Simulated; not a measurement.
# Cd2Te2, a composed functional: a self-consistent calculation at fixed positions

Program: an electronic-structure code (development build), plane waves with its own PAW datasets. The cell is strained, with displaced atoms. It was generated, and needn't be a real material.

## Input

Lengths are in Å, energies in eV and positions fractional. Keys for the starting density, mixing and convergence are left out.

```yaml
crystal:
  lattice:
    - [-3.293845, 6.52414, 3.257665]
    - [3.27291, -0.015237, 3.267204]
    - [3.243966, 3.230277, 0.013707]
  atoms:
    - { symbol: Cd, position: [0.005159, 0.048732, 0.941353] }
    - { symbol: Cd, position: [0.501784, 0.500591, 0.002153] }
    - { symbol: Te, position: [0.135094, 0.378253, 0.236609] }
    - { symbol: Te, position: [0.63913, 0.913955, 0.200522] }
kpoints:
  mp_grid: { grid: [1, 3, 3], shift: [0, 0, 0] }
magnetization:
  spin_polarized: false
scf:
  occupations: { method: methfessel_paxton, width: 0.0611 }
hamiltonian:
  pseudopotentials: { kind: paw }
  xc: { preset: r2scan0, exx: 0.051 }
basis:
  ecutwfc: 500
```

## Result

The hybrid ran on the mesh above. Its free energy and density were then corrected to a 3×5×5 mesh, by adding the change that an r2SCAN run showed between the two meshes.

- Free energy: -30528.0280 eV per cell, -7632.0070 eV per atom (its zero depends on the PAW datasets)
- Valence electrons: 72
- k-points at the start of the run: 5
- Spin: not polarised

Electrons near each atom are the smooth valence density's integral over a sphere (radii in Å: Cd 1.40, Te 1.40). The spheres may overlap, only waves up to 11 Å⁻¹ are summed, and the values aren't ionic charges.

| Atom | Electrons |
|---|---|
| Cd 1 | 18.74 |
| Cd 2 | 18.71 |
| Te 3 | 14.22 |
| Te 4 | 14.20 |

Long-wave Fourier components of the smooth valence density, as its integral over the cell times exp(-iG·r), in electrons:

| h k l | d, Å | Re | Im |
|---|---|---|---|
| 1 0 0 | 7.545 | 0.27 | -0.15 |
| 0 1 0 | 3.936 | 0.86 | -6.67 |
| 0 1 1 | 3.928 | -0.01 | 1.26 |
| 1 0 1 | 3.904 | -2.70 | 6.90 |
| 1 -1 0 | 3.780 | 28.7 | 26.3 |
| 2 0 0 | 3.772 | 27.1 | -23.5 |
| 1 1 1 | 3.756 | 30.7 | 22.4 |
| 0 0 1 | 3.735 | 33.7 | -16.4 |
| 1 -1 -1 | 3.264 | 8.31 | 1.58 |
| 1 1 0 | 3.258 | 7.96 | -0.78 |
| 2 0 1 | 3.250 | 7.62 | 2.82 |
| 2 -1 0 | 3.007 | 0.73 | 2.30 |
| 2 1 1 | 2.987 | -0.28 | 0.85 |
| 1 0 -1 | 2.977 | -2.20 | -3.22 |

This state isn't known to be the ground state.
